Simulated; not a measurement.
# I12RbCs3Te2, a composed functional: a self-consistent calculation at fixed positions

Program: an electronic-structure code (development build), plane waves with its own PAW datasets. The cell is a crystal's, with a point defect. It was generated, and needn't be a real material.

## Input

Lengths are in Å, energies in eV and positions fractional. Keys for the starting density, mixing and convergence are left out.

```yaml
crystal:
  lattice:
    - [-6.124833, 0.109631, 6.09432]
    - [5.924988, -0.223387, 5.894475]
    - [-0.333017, 11.629383, -0.113756]
  atoms:
    - { symbol: I, position: [0.231889, 0.793952, 0.513597] }
    - { symbol: I, position: [0.738763, 0.243377, 0.995347] }
    - { symbol: I, position: [0.967578, 0.014652, 0.261727] }
    - { symbol: I, position: [0.4843, 0.450201, 0.749118] }
    - { symbol: I, position: [0.239021, 0.753262, 0.974131] }
    - { symbol: I, position: [0.746133, 0.214702, 0.494224] }
    - { symbol: I, position: [0.033464, 0.988081, 0.708715] }
    - { symbol: I, position: [0.5094, 0.470694, 0.248721] }
    - { symbol: I, position: [0.228095, 0.222942, 0.004426] }
    - { symbol: I, position: [0.765639, 0.732346, 0.507271] }
    - { symbol: I, position: [0.240192, 0.225221, 0.518269] }
    - { symbol: I, position: [0.756665, 0.760623, 0.996245] }
    - { symbol: Rb, position: [0.996821, 0.491379, 0.245798] }
    - { symbol: Cs, position: [0.51625, 0.985402, 0.762177] }
    - { symbol: Cs, position: [0.007373, 0.48897, 0.735078] }
    - { symbol: Cs, position: [0.45381, 0.026826, 0.262808] }
    - { symbol: Te, position: [0.998622, 0.992516, 0.038237] }
    - { symbol: Te, position: [0.472639, 0.490989, 0.498227] }
kpoints:
  mp_grid: { grid: [2, 2, 2], shift: [0.5, 0.5, 0.0] }
magnetization:
  spin_polarized: false
scf:
  occupations: { method: fermi_dirac }
  lower_state_search: "off"
hamiltonian:
  pseudopotentials: { kind: paw }
  xc: { exchange: rpw86, correlation: lyp }
basis:
  ecutwfc: 420
```

## Result

- Free energy: -125272.0964 eV per cell, -6959.5609 eV per atom (its zero depends on the PAW datasets)
- Energy extrapolated to zero smearing: -125272.0766 eV per cell
- Valence electrons: 272
- k-points at the start of the run: 4
- Spin: not polarised

Electrons near each atom are the smooth valence density's integral over a sphere (radii in Å: I 1.40, Rb 1.40, Cs 1.40, Te 1.40). The spheres may overlap, only waves up to 11 Å⁻¹ are summed, and the values aren't ionic charges.

| Atom | Electrons |
|---|---|
| I 1 | 15.02 |
| I 2 | 15.04 |
| I 3 | 15.09 |
| I 4 | 15.07 |
| I 5 | 15.05 |
| I 6 | 15.04 |
| I 7 | 15.06 |
| I 8 | 15.06 |
| I 9 | 15.10 |
| I 10 | 15.04 |
| I 11 | 15.06 |
| I 12 | 15.08 |
| Rb 13 | 7.39 |
| Cs 14 | 6.64 |
| Cs 15 | 6.63 |
| Cs 16 | 6.64 |
| Te 17 | 13.98 |
| Te 18 | 13.82 |

Long-wave Fourier components of the smooth valence density, as its integral over the cell times exp(-iG·r), in electrons:

| h k l | d, Å | Re | Im |
|---|---|---|---|
| 0 0 1 | 11.614 | -6.47 | 2.16 |
| 1 0 0 | 8.638 | 6.87 | -4.34 |
| 0 1 0 | 8.348 | 13.6 | -9.58 |
| 1 0 1 | 7.018 | 31.4 | -0.20 |
| 0 1 -1 | 6.958 | 25.1 | 3.50 |
| 1 0 -1 | 6.847 | 10.5 | 7.08 |
| 0 1 1 | 6.612 | 13.5 | -0.48 |
| 1 -1 0 | 6.015 | 58.9 | -15.1 |
| 1 1 0 | 5.991 | 57.6 | 7.11 |
| 0 0 2 | 5.807 | 58.2 | -11.6 |
| 1 -1 1 | 5.469 | -0.92 | -0.33 |
| 1 1 -1 | 5.370 | -2.44 | 2.59 |
| 1 1 1 | 5.280 | -4.58 | -3.13 |
| 1 -1 -1 | 5.222 | -9.23 | 8.32 |

This state isn't known to be the ground state.
